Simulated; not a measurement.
# Mg2Mn4O7, a composed functional: a self-consistent calculation at fixed positions

Program: an electronic-structure code (development build), plane waves with its own PAW datasets. The cell is a crystal's, with a point defect. It was generated, and needn't be a real material.

## Input

Lengths are in Å, energies in eV and positions fractional. Keys for the starting density, mixing and convergence are left out.

```yaml
crystal:
  lattice:
    - [-0.094464, 5.574504, 0.038426]
    - [5.705588, -0.094464, -0.09423]
    - [2.88194, 2.708874, -4.725724]
  atoms:
    - { symbol: Mg, position: [0.009481, 0.025794, 0.997657] }
    - { symbol: Mg, position: [0.738874, 0.215483, 0.50325] }
    - { symbol: Mn, position: [0.889571, 0.623121, 0.733522] }
    - { symbol: Mn, position: [0.371257, 0.614332, 0.225009] }
    - { symbol: Mn, position: [0.379715, 0.607596, 0.743042] }
    - { symbol: Mn, position: [0.378317, 0.083138, 0.286224] }
    - { symbol: O, position: [0.57552, 0.361728, 0.26033] }
    - { symbol: O, position: [0.154079, 0.386197, 0.707893] }
    - { symbol: O, position: [0.132623, 0.37076, 0.214839] }
    - { symbol: O, position: [0.166158, 0.942398, 0.716757] }
    - { symbol: O, position: [0.092881, 0.836532, 0.312774] }
    - { symbol: O, position: [0.620819, 0.391437, 0.722941] }
    - { symbol: O, position: [0.615892, 0.835509, 0.795569] }
kpoints:
  mp_grid: { grid: [4, 4, 4], shift: [0.0, 0.5, 0.0] }
magnetization:
  spin_polarized: false
scf:
  occupations: { method: fermi_dirac }
  lower_state_search: "off"
hamiltonian:
  pseudopotentials: { kind: paw }
  xc: { exchange: { b88: 0.54, slater: 0.46 }, correlation: pbe }
basis:
  ecutwfc: 420
```

## Result

- Free energy: -23183.4200 eV per cell, -1783.3400 eV per atom (its zero depends on the PAW datasets)
- Energy extrapolated to zero smearing: -23183.0908 eV per cell
- Valence electrons: 122
- k-points at the start of the run: 32
- Spin: not polarised

Electrons near each atom are the smooth valence density's integral over a sphere (radii in Å: Mg 1.40, Mn 1.40, O 0.95). The spheres may overlap, only waves up to 11 Å⁻¹ are summed, and the values aren't ionic charges.

| Atom | Electrons |
|---|---|
| Mg 1 | 9.93 |
| Mg 2 | 9.97 |
| Mn 3 | 14.80 |
| Mn 4 | 14.97 |
| Mn 5 | 15.01 |
| Mn 6 | 14.93 |
| O 7 | 5.72 |
| O 8 | 5.68 |
| O 9 | 5.61 |
| O 10 | 5.57 |
| O 11 | 5.64 |
| O 12 | 5.63 |
| O 13 | 5.67 |

Long-wave Fourier components of the smooth valence density, as its integral over the cell times exp(-iG·r), in electrons:

| h k l | d, Å | Re | Im |
|---|---|---|---|
| 0 1 1 | 4.945 | -14.0 | -7.69 |
| 1 0 0 | 4.819 | -8.46 | -17.0 |
| 0 1 0 | 4.805 | -12.2 | 5.50 |
| 1 0 1 | 4.765 | -12.9 | 6.99 |
| 0 0 1 | 4.696 | -5.98 | 6.05 |
| 1 -1 0 | 4.053 | 1.92 | -2.53 |
| 1 1 1 | 3.920 | 4.47 | -8.78 |
| 1 -1 -1 | 3.118 | 18.4 | 4.76 |
| 1 1 2 | 3.029 | 10.2 | -4.12 |
| 1 -1 1 | 3.020 | 11.4 | 13.1 |
| 1 1 0 | 2.990 | 16.8 | 0.77 |
| 0 2 1 | 2.850 | 9.96 | 1.98 |
| 2 0 1 | 2.786 | 17.6 | -4.02 |
| 0 1 2 | 2.782 | 25.1 | -5.39 |

This state isn't known to be the ground state.
